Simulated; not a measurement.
# As2Te3Sn, PBE: a self-consistent calculation at fixed positions

Program: an electronic-structure code (development build), plane waves with its own PAW datasets. The cell is a crystal's, with a point defect. It was generated, and needn't be a real material.

## Input

Lengths are in Å, energies in eV and positions fractional. Keys for the starting density, mixing and convergence are left out.

```yaml
crystal:
  lattice:
    - [4.175002, -0.067734, -0.081426]
    - [-2.146161, 3.698808, 0.03067]
    - [-2.369659, 1.218114, 13.034717]
  atoms:
    - { symbol: As, position: [0.466144, 0.528316, 0.321268] }
    - { symbol: As, position: [0.546258, 0.451625, 0.686127] }
    - { symbol: Te, position: [0.099915, 0.8086, 0.436447] }
    - { symbol: Te, position: [0.821597, 0.198801, 0.554319] }
    - { symbol: Sn, position: [0.878917, 0.921244, 0.976378] }
    - { symbol: Te, position: [0.762709, 0.260807, 0.144599] }
kpoints:
  mp_grid: { grid: [5, 5, 2], shift: [0.0, 0.5, 0.0] }
magnetization:
  spin_polarized: false
scf:
  occupations: { method: fermi_dirac }
  lower_state_search: "off"
hamiltonian:
  pseudopotentials: { kind: paw }
  xc: pbe
basis:
  ecutwfc: 420
```

## Result

- Free energy: -36673.3237 eV per cell, -6112.2206 eV per atom (its zero depends on the PAW datasets)
- Energy extrapolated to zero smearing: -36673.2534 eV per cell
- Valence electrons: 92
- k-points at the start of the run: 26
- Spin: not polarised

Electrons near each atom are the smooth valence density's integral over a sphere (radii in Å: As 1.40, Te 1.40, Sn 1.40). The spheres may overlap, only waves up to 11 Å⁻¹ are summed, and the values aren't ionic charges.

| Atom | Electrons |
|---|---|
| As 1 | 13.83 |
| As 2 | 13.66 |
| Te 3 | 14.23 |
| Te 4 | 14.11 |
| Sn 5 | 11.95 |
| Te 6 | 13.95 |

Long-wave Fourier components of the smooth valence density, as its integral over the cell times exp(-iG·r), in electrons:

| h k l | d, Å | Re | Im |
|---|---|---|---|
| 0 0 1 | 12.990 | -17.9 | -10.8 |
| 0 0 2 | 6.495 | 10.8 | -8.08 |
| 0 0 3 | 4.330 | 10.7 | -3.01 |
| 1 -1 -1 | 3.671 | 1.23 | -2.00 |
| 0 1 0 | 3.650 | -6.79 | -7.90 |
| 0 1 1 | 3.596 | 12.7 | 0.06 |
| 1 -1 0 | 3.592 | 7.21 | -2.34 |
| 1 0 0 | 3.548 | -0.67 | 21.1 |
| 1 0 -1 | 3.540 | 6.84 | 10.8 |
| 1 -1 -2 | 3.476 | -13.0 | -14.4 |
| 0 1 -1 | 3.437 | 6.51 | -2.97 |
| 1 0 1 | 3.317 | 0.44 | 7.48 |
| 0 1 2 | 3.307 | -1.50 | 9.25 |
| 1 0 -2 | 3.297 | 6.57 | 2.17 |

This state isn't known to be the ground state.
